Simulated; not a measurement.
# GaV4Se8, PBE: a self-consistent calculation at fixed positions

Program: an electronic-structure code (development build), plane waves with its own PAW datasets. The cell is strained, with displaced atoms. It was generated, and needn't be a real material.

## Input

Lengths are in Å, energies in eV and positions fractional. Keys for the starting density, mixing and convergence are left out.

```yaml
crystal:
  lattice:
    - [-0.11144, 5.120267, 4.964565]
    - [4.994179, -0.114315, 4.96744]
    - [4.971061, 5.100024, -0.091196]
  atoms:
    - { symbol: Ga, position: [0.007552, 0.011248, 0.978865] }
    - { symbol: V, position: [0.576256, 0.613965, 0.610437] }
    - { symbol: V, position: [0.15414, 0.65109, 0.59538] }
    - { symbol: V, position: [0.585022, 0.628608, 0.186819] }
    - { symbol: V, position: [0.591967, 0.204734, 0.60066] }
    - { symbol: Se, position: [0.348432, 0.386788, 0.373982] }
    - { symbol: Se, position: [0.859922, 0.391295, 0.37042] }
    - { symbol: Se, position: [0.350307, 0.368659, 0.898992] }
    - { symbol: Se, position: [0.355187, 0.927142, 0.333513] }
    - { symbol: Se, position: [0.844779, 0.847102, 0.876689] }
    - { symbol: Se, position: [0.428087, 0.841406, 0.869325] }
    - { symbol: Se, position: [0.873703, 0.831382, 0.433047] }
    - { symbol: Se, position: [0.865177, 0.416799, 0.857889] }
kpoints:
  mp_grid: { grid: [3, 3, 3], shift: [0.5, 0.5, 0.0] }
magnetization:
  spin_polarized: false
scf:
  occupations: { method: fermi_dirac }
  lower_state_search: "off"
hamiltonian:
  pseudopotentials: { kind: paw }
  xc: pbe
basis:
  ecutwfc: 420
```

## Result

- Free energy: -59193.2578 eV per cell, -4553.3275 eV per atom (its zero depends on the PAW datasets)
- Energy extrapolated to zero smearing: -59193.0930 eV per cell
- Valence electrons: 193
- k-points at the start of the run: 14
- Spin: not polarised

Electrons near each atom are the smooth valence density's integral over a sphere (radii in Å: Ga 1.40, V 1.40, Se 1.40). The spheres may overlap, only waves up to 11 Å⁻¹ are summed, and the values aren't ionic charges.

| Atom | Electrons |
|---|---|
| Ga 1 | 12.01 |
| V 2 | 12.32 |
| V 3 | 12.44 |
| V 4 | 12.54 |
| V 5 | 12.30 |
| Se 6 | 15.14 |
| Se 7 | 15.29 |
| Se 8 | 15.15 |
| Se 9 | 15.17 |
| Se 10 | 15.17 |
| Se 11 | 15.15 |
| Se 12 | 15.13 |
| Se 13 | 15.08 |

Long-wave Fourier components of the smooth valence density, as its integral over the cell times exp(-iG·r), in electrons:

| h k l | d, Å | Re | Im |
|---|---|---|---|
| 0 1 0 | 5.906 | -16.6 | 19.6 |
| 1 0 0 | 5.905 | -13.2 | 10.3 |
| 0 0 1 | 5.875 | -11.1 | 12.6 |
| 1 1 1 | 5.734 | -18.2 | -15.9 |
| 1 0 1 | 5.165 | 1.25 | 2.33 |
| 0 1 1 | 5.036 | 11.7 | -1.08 |
| 1 1 0 | 5.010 | 4.41 | -2.51 |
| 1 -1 0 | 3.655 | 14.5 | -4.99 |
| 0 1 -1 | 3.631 | 16.5 | 0.33 |
| 1 0 -1 | 3.584 | 13.5 | -3.80 |
| 2 1 1 | 3.563 | 15.7 | -4.85 |
| 1 1 2 | 3.559 | 13.8 | 6.79 |
| 1 2 1 | 3.521 | 14.6 | 0.41 |
| 1 -1 1 | 3.133 | 13.7 | 5.53 |

This state isn't known to be the ground state.
